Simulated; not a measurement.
# Cu2As2O7, PBE: a self-consistent calculation at fixed positions

Program: an electronic-structure code (development build), plane waves with its own PAW datasets. The cell is strained, with displaced atoms. It was generated, and needn't be a real material.

## Input

Lengths are in Å, energies in eV and positions fractional. Keys for the starting density, mixing and convergence are left out.

```yaml
crystal:
  lattice:
    - [3.545903, 4.127383, 0.001024]
    - [3.556234, -4.136244, 0.011877]
    - [1.673424, 0.00389, -4.568327]
  atoms:
    - { symbol: Cu, position: [0.323639, 0.679929, 0.484735] }
    - { symbol: Cu, position: [0.65826, 0.28937, 0.51498] }
    - { symbol: As, position: [0.209885, 0.206247, 0.111265] }
    - { symbol: As, position: [0.808887, 0.819031, 0.903637] }
    - { symbol: O, position: [0.995195, 0.005723, 0.003942] }
    - { symbol: O, position: [0.385867, 0.385228, 0.75937] }
    - { symbol: O, position: [0.613452, 0.594497, 0.249664] }
    - { symbol: O, position: [0.384077, 0.042954, 0.270685] }
    - { symbol: O, position: [0.954179, 0.625904, 0.705973] }
    - { symbol: O, position: [0.610429, 0.941085, 0.717673] }
    - { symbol: O, position: [0.083646, 0.38478, 0.314833] }
kpoints:
  mp_grid: { grid: [4, 4, 4], shift: [0.5, 0.5, 0.5] }
magnetization:
  spin_polarized: false
scf:
  occupations: { method: fermi_dirac }
  lower_state_search: "off"
hamiltonian:
  pseudopotentials: { kind: paw }
  xc: pbe
basis:
  ecutwfc: 420
```

## Result

- Free energy: -26925.7374 eV per cell, -2447.7943 eV per atom (its zero depends on the PAW datasets)
- Energy extrapolated to zero smearing: -26925.6610 eV per cell
- Valence electrons: 110
- k-points at the start of the run: 32
- Spin: not polarised

Electrons near each atom are the smooth valence density's integral over a sphere (radii in Å: Cu 1.40, As 1.40, O 0.95). The spheres may overlap, only waves up to 11 Å⁻¹ are summed, and the values aren't ionic charges.

| Atom | Electrons |
|---|---|
| Cu 1 | 18.91 |
| Cu 2 | 18.90 |
| As 3 | 16.92 |
| As 4 | 16.80 |
| O 5 | 6.08 |
| O 6 | 5.77 |
| O 7 | 5.71 |
| O 8 | 5.86 |
| O 9 | 5.69 |
| O 10 | 5.78 |
| O 11 | 5.74 |

Long-wave Fourier components of the smooth valence density, as its integral over the cell times exp(-iG·r), in electrons:

| h k l | d, Å | Re | Im |
|---|---|---|---|
| 0 1 0 | 5.200 | -3.62 | -1.73 |
| 1 0 0 | 5.184 | -10.4 | -2.59 |
| 0 0 1 | 4.571 | -13.7 | -0.86 |
| 1 -1 0 | 4.132 | 8.04 | 1.49 |
| 1 0 1 | 4.000 | 4.93 | 2.39 |
| 0 1 1 | 3.999 | 9.05 | 2.06 |
| 1 1 0 | 3.337 | 2.02 | 7.65 |
| 1 1 1 | 3.283 | -56.3 | -1.43 |
| 1 -1 1 | 3.069 | 42.4 | -2.36 |
| 1 -1 -1 | 3.061 | 39.9 | 0.35 |
| 0 1 -1 | 3.055 | 32.0 | -0.14 |
| 1 0 -1 | 3.048 | 38.9 | 0.61 |
| 0 2 0 | 2.600 | -21.0 | -1.26 |
| 2 0 0 | 2.592 | -16.3 | -0.81 |

This state isn't known to be the ground state.
